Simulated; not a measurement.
# Sb2I6, a composed functional: a self-consistent calculation at fixed positions

Program: an electronic-structure code (development build), plane waves with its own PAW datasets. The cell is a slab in vacuum. It was generated, and needn't be a real material.

## Input

Lengths are in Å, energies in eV and positions fractional. Keys for the starting density, mixing and convergence are left out.

```yaml
crystal:
  lattice:
    - [7.346148, 0.0, 0.0]
    - [-3.622827, -7.147054, 0.0]
    - [0.0, 0.0, 22.09619589]
  atoms:
    - { symbol: Sb, position: [0.25396, 0.487115, 0.40269496] }
    - { symbol: Sb, position: [0.110185, 0.246522, 0.57570905] }
    - { symbol: I, position: [0.451769, 0.218059, 0.3846816] }
    - { symbol: I, position: [0.874429, 0.116879, 0.47489521] }
    - { symbol: I, position: [0.337287, 0.038538, 0.56055774] }
    - { symbol: I, position: [0.928736, 0.517502, 0.6153184] }
    - { symbol: I, position: [0.46412, 0.61515, 0.51871019] }
    - { symbol: I, position: [0.010802, 0.678319, 0.42787614] }
kpoints:
  mp_grid: { grid: [3, 3, 1], shift: [0.5, 0.0, 0.0] }
magnetization:
  spin_polarized: false
scf:
  occupations: { method: fermi_dirac }
  lower_state_search: "off"
hamiltonian:
  pseudopotentials: { kind: paw }
  xc:
    exchange: { pbe: { weight: 1.0, kappa: 0.56, mu: 0.1109 } }
    correlation: pbesol
efield:
  axis: 3
  dipole_correction: true
basis:
  ecutwfc: 420
```

## Result

- Free energy: -57294.4532 eV per cell, -7161.8067 eV per atom (its zero depends on the PAW datasets)
- Energy extrapolated to zero smearing: -57294.3995 eV per cell
- Valence electrons: 132
- k-points at the start of the run: 5
- Spin: not polarised

Electrons near each atom are the smooth valence density's integral over a sphere (radii in Å: Sb 1.40, I 1.40). The spheres may overlap, only waves up to 11 Å⁻¹ are summed, and the values aren't ionic charges.

| Atom | Electrons |
|---|---|
| Sb 1 | 12.77 |
| Sb 2 | 12.84 |
| I 3 | 15.00 |
| I 4 | 15.03 |
| I 5 | 15.02 |
| I 6 | 15.00 |
| I 7 | 14.98 |
| I 8 | 15.00 |

Long-wave Fourier components of the smooth valence density, as its integral over the cell times exp(-iG·r), in electrons:

| h k l | d, Å | Re | Im |
|---|---|---|---|
| 0 0 1 | 22.096 | -114 | -3.48 |
| 0 0 2 | 11.048 | 70.0 | 4.62 |
| 0 0 3 | 7.365 | -18.7 | -2.45 |
| 0 1 0 | 7.147 | -17.0 | -17.7 |
| 0 1 1 | 6.800 | 10.9 | 14.4 |
| 0 1 -1 | 6.800 | 13.0 | 12.8 |
| 1 0 0 | 6.552 | 12.0 | -25.8 |
| 1 -1 0 | 6.515 | -4.12 | -1.03 |
| 1 0 1 | 6.282 | -14.6 | 32.2 |
| 1 0 -1 | 6.282 | -5.53 | 11.5 |
| 1 -1 1 | 6.249 | 0.13 | -7.48 |
| 1 -1 -1 | 6.249 | 2.72 | 0.55 |
| 0 1 2 | 6.001 | -0.52 | -7.11 |
| 0 1 -2 | 6.001 | 1.34 | -0.08 |

This state isn't known to be the ground state.
